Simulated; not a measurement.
# Cu2O4H4, a composed functional: a self-consistent calculation at fixed positions

Program: an electronic-structure code (development build), plane waves with its own PAW datasets. The cell is a crystal's, with a point defect. It was generated, and needn't be a real material.

## Input

Lengths are in Å, energies in eV and positions fractional. Keys for the starting density, mixing and convergence are left out.

```yaml
crystal:
  lattice:
    - [2.981645, 0.018575, 0.031203]
    - [1.457439, -5.184236, -0.051957]
    - [-0.055654, -0.067047, -5.237304]
  atoms:
    - { symbol: Cu, position: [0.179501, 0.634165, 0.759554] }
    - { symbol: Cu, position: [0.830211, 0.363868, 0.243424] }
    - { symbol: O, position: [0.559039, 0.887198, 0.752685] }
    - { symbol: O, position: [0.447705, 0.109718, 0.248518] }
    - { symbol: O, position: [0.809747, 0.406491, 0.809222] }
    - { symbol: H, position: [0.214001, 0.589964, 0.30474] }
    - { symbol: H, position: [0.503316, 0.982804, 0.590778] }
    - { symbol: O, position: [0.483741, 0.02015, 0.082253] }
    - { symbol: H, position: [0.904932, 0.196646, 0.809344] }
    - { symbol: H, position: [0.088244, 0.804048, 0.306048] }
kpoints:
  mp_grid: { grid: [4, 2, 2], shift: [0, 0, 0] }
magnetization:
  spin_polarized: false
scf:
  occupations: { method: fermi_dirac, width: 0.011 }
hamiltonian:
  pseudopotentials: { kind: paw }
  xc: { exchange: pbesol, correlation: pbesol, exx: { coeff: 0.184 } }
basis:
  ecutwfc: 420
```

## Result

The hybrid ran on the mesh above. Its free energy and density were then corrected to a 6×4×4 mesh, by adding the change that a PBEsol run showed between the two meshes.

- Free energy: -15487.4297 eV per cell, -1548.7430 eV per atom (its zero depends on the PAW datasets)
- Valence electrons: 66
- k-points at the start of the run: 12
- Spin: not polarised

Electrons near each atom are the smooth valence density's integral over a sphere (radii in Å: Cu 1.40, O 0.95, H 0.66). The spheres may overlap, only waves up to 11 Å⁻¹ are summed, and the values aren't ionic charges.

| Atom | Electrons |
|---|---|
| Cu 1 | 19.10 |
| Cu 2 | 18.64 |
| O 3 | 5.87 |
| O 4 | 6.99 |
| O 5 | 5.76 |
| H 6 | 0.61 |
| H 7 | 1.06 |
| O 8 | 6.94 |
| H 9 | 0.78 |
| H 10 | 0.55 |

Long-wave Fourier components of the smooth valence density, as its integral over the cell times exp(-iG·r), in electrons:

| h k l | d, Å | Re | Im |
|---|---|---|---|
| 0 0 1 | 5.235 | 7.55 | 2.30 |
| 0 1 0 | 5.192 | -13.1 | -3.01 |
| 0 1 1 | 3.735 | -24.8 | -7.11 |
| 0 1 -1 | 3.640 | 27.3 | 3.29 |
| 1 0 0 | 2.875 | 2.95 | 2.85 |
| 1 1 0 | 2.856 | -0.30 | -3.77 |
| 0 0 2 | 2.618 | -36.8 | 0.68 |
| 0 2 0 | 2.596 | 2.94 | 2.74 |
| 1 0 -1 | 2.549 | -18.6 | -0.79 |
| 1 1 -1 | 2.521 | 15.3 | -3.99 |
| 1 1 1 | 2.494 | -19.7 | 1.10 |
| 1 0 1 | 2.491 | 14.6 | 2.89 |
| 0 1 2 | 2.362 | 14.8 | -4.53 |
| 0 2 1 | 2.350 | 17.8 | 0.34 |

This state isn't known to be the ground state.
